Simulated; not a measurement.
# K2PtS2, a composed functional: a self-consistent calculation at fixed positions

Program: an electronic-structure code (development build), plane waves with its own PAW datasets. The cell is strained, with displaced atoms. It was generated, and needn't be a real material.

## Input

Lengths are in Å, energies in eV and positions fractional. Keys for the starting density, mixing and convergence are left out.

```yaml
crystal:
  lattice:
    - [-0.05033, 0.003568, 3.702622]
    - [4.775126, -3.581468, 1.78211]
    - [4.811351, 3.5628, -1.913474]
  atoms:
    - { symbol: K, position: [0.537791, 0.667652, 0.71969] }
    - { symbol: K, position: [0.549305, 0.340585, 0.312714] }
    - { symbol: Pt, position: [0.047758, 0.984739, 0.005826] }
    - { symbol: S, position: [0.697251, 0.819992, 0.238362] }
    - { symbol: S, position: [0.364501, 0.209414, 0.805791] }
kpoints:
  mp_grid: { grid: [6, 3, 3], shift: [0.5, 0.0, 0.0] }
magnetization:
  spin_polarized: false
scf:
  occupations: { method: gaussian, width: 0.013 }
  lower_state_search: "off"
hamiltonian:
  pseudopotentials: { kind: paw }
  xc: { exchange: { b88: 0.39, rpw86: 0.61 }, correlation: lda }
basis:
  ecutwfc: 420
```

## Result

- Free energy: -17682.1192 eV per cell, -3536.4238 eV per atom (its zero depends on the PAW datasets)
- Energy extrapolated to zero smearing: -17682.1192 eV per cell
- Valence electrons: 48
- k-points at the start of the run: 27
- Spin: not polarised

Electrons near each atom are the smooth valence density's integral over a sphere (radii in Å: K 1.40, Pt 1.40, S 1.32). The spheres may overlap, only waves up to 11 Å⁻¹ are summed, and the values aren't ionic charges.

| Atom | Electrons |
|---|---|
| K 1 | 7.85 |
| K 2 | 7.85 |
| Pt 3 | 17.19 |
| S 4 | 5.55 |
| S 5 | 5.48 |

Long-wave Fourier components of the smooth valence density, as the integral over the cell of the density times exp(-iG·r), in electrons:

| h k l | d, Å | Re | Im |
|---|---|---|---|
| 0 1 0 | 5.740 | 11.2 | 1.38 |
| 0 0 1 | 5.719 | 13.3 | -0.41 |
| 0 1 1 | 4.792 | 14.0 | 0.04 |
| 0 1 -1 | 3.574 | 17.6 | 2.24 |
| 1 0 -1 | 3.485 | 8.23 | -3.39 |
| 1 1 0 | 3.422 | 11.5 | -2.39 |
| 1 0 0 | 3.289 | -2.23 | 0.05 |
| 1 1 -1 | 3.284 | 1.31 | 0.12 |
| 0 2 1 | 2.921 | 21.9 | -0.59 |
| 0 1 2 | 2.912 | 19.4 | -1.96 |
| 0 2 0 | 2.870 | 1.91 | 2.90 |
| 0 0 2 | 2.860 | -1.89 | 2.11 |
| 1 -1 -1 | 2.745 | 13.1 | -4.59 |
| 1 0 -2 | 2.738 | 18.2 | -2.78 |

This state isn't known to be the ground state.
